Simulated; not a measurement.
# Cu2Ag2S2, LC-ωPBE: a self-consistent calculation at fixed positions

Program: an electronic-structure code (development build), plane waves with its own PAW datasets. The cell is a known structure type with other elements put in, then strained and with its atoms displaced. It was generated, and needn't be a real material.

## Input

Lengths are in Å, energies in eV and positions fractional. Keys for the starting density, mixing and convergence are left out.

```yaml
crystal:
  lattice:
    - [3.880595, -0.020559, 0.005132]
    - [-0.020384, 3.808469, 0.034238]
    - [0.007889, 0.053082, 6.091261]
  atoms:
    - { symbol: Cu, position: [0.236554, 0.829066, 0.094531], spin: 1.0 }
    - { symbol: Cu, position: [0.756869, 0.28478, 0.889256], spin: 1.0 }
    - { symbol: Ag, position: [0.230835, 0.280629, 0.435394] }
    - { symbol: Ag, position: [0.707546, 0.695542, 0.547613] }
    - { symbol: S, position: [0.272083, 0.267218, 0.838665] }
    - { symbol: S, position: [0.752619, 0.745129, 0.156142] }
kpoints:
  mp_grid: { grid: [3, 3, 2], shift: [0, 0, 0] }
magnetization:
  spin_polarized: true
scf:
  occupations: { method: fermi_dirac, width: 0.118 }
hamiltonian:
  pseudopotentials: { kind: paw }
  xc: lc_wpbe
basis:
  ecutwfc: 420
```

## Result

The hybrid ran on the mesh above. Its free energy and density were then corrected to a 5×5×3 mesh, by adding the change that a PBE run showed between the two meshes.

- Free energy: -30233.7926 eV per cell, -5038.9654 eV per atom (its zero depends on the PAW datasets)
- Valence electrons: 88
- k-points at the start of the run: 10
- Spin: collinear, with every site's spin moment under 0.01 μB

Electrons near each atom are the smooth valence density's integral over a sphere (radii in Å: Cu 1.40, Ag 1.40, S 1.32). The spheres may overlap, only waves up to 11 Å⁻¹ are summed, and the values aren't ionic charges.

| Atom | Electrons |
|---|---|
| Cu 1 | 19.50 |
| Cu 2 | 19.54 |
| Ag 3 | 18.08 |
| Ag 4 | 18.15 |
| S 5 | 6.12 |
| S 6 | 6.01 |

Long-wave Fourier components of the smooth valence density, as the integral over the cell of the density times exp(-iG·r), in electrons:

| h k l | d, Å | Re | Im |
|---|---|---|---|
| 0 0 1 | 6.090 | 1.68 | -0.18 |
| 1 0 0 | 3.880 | -0.52 | -0.34 |
| 0 1 0 | 3.808 | -4.06 | -2.12 |
| 1 0 1 | 3.277 | -18.7 | -3.31 |
| 1 0 -1 | 3.268 | 25.2 | 1.45 |
| 0 1 1 | 3.255 | 22.9 | -6.82 |
| 0 1 -1 | 3.203 | -3.17 | 6.42 |
| 0 0 2 | 3.045 | 25.1 | 2.83 |
| 1 -1 0 | 2.732 | 1.92 | -7.62 |
| 1 1 0 | 2.704 | 0.71 | -14.5 |
| 1 -1 -1 | 2.503 | -36.1 | -7.18 |
| 1 1 1 | 2.484 | 37.3 | 1.46 |
| 1 -1 1 | 2.483 | -38.0 | -13.2 |
| 1 1 -1 | 2.458 | 35.1 | -4.64 |

This state isn't known to be the ground state.
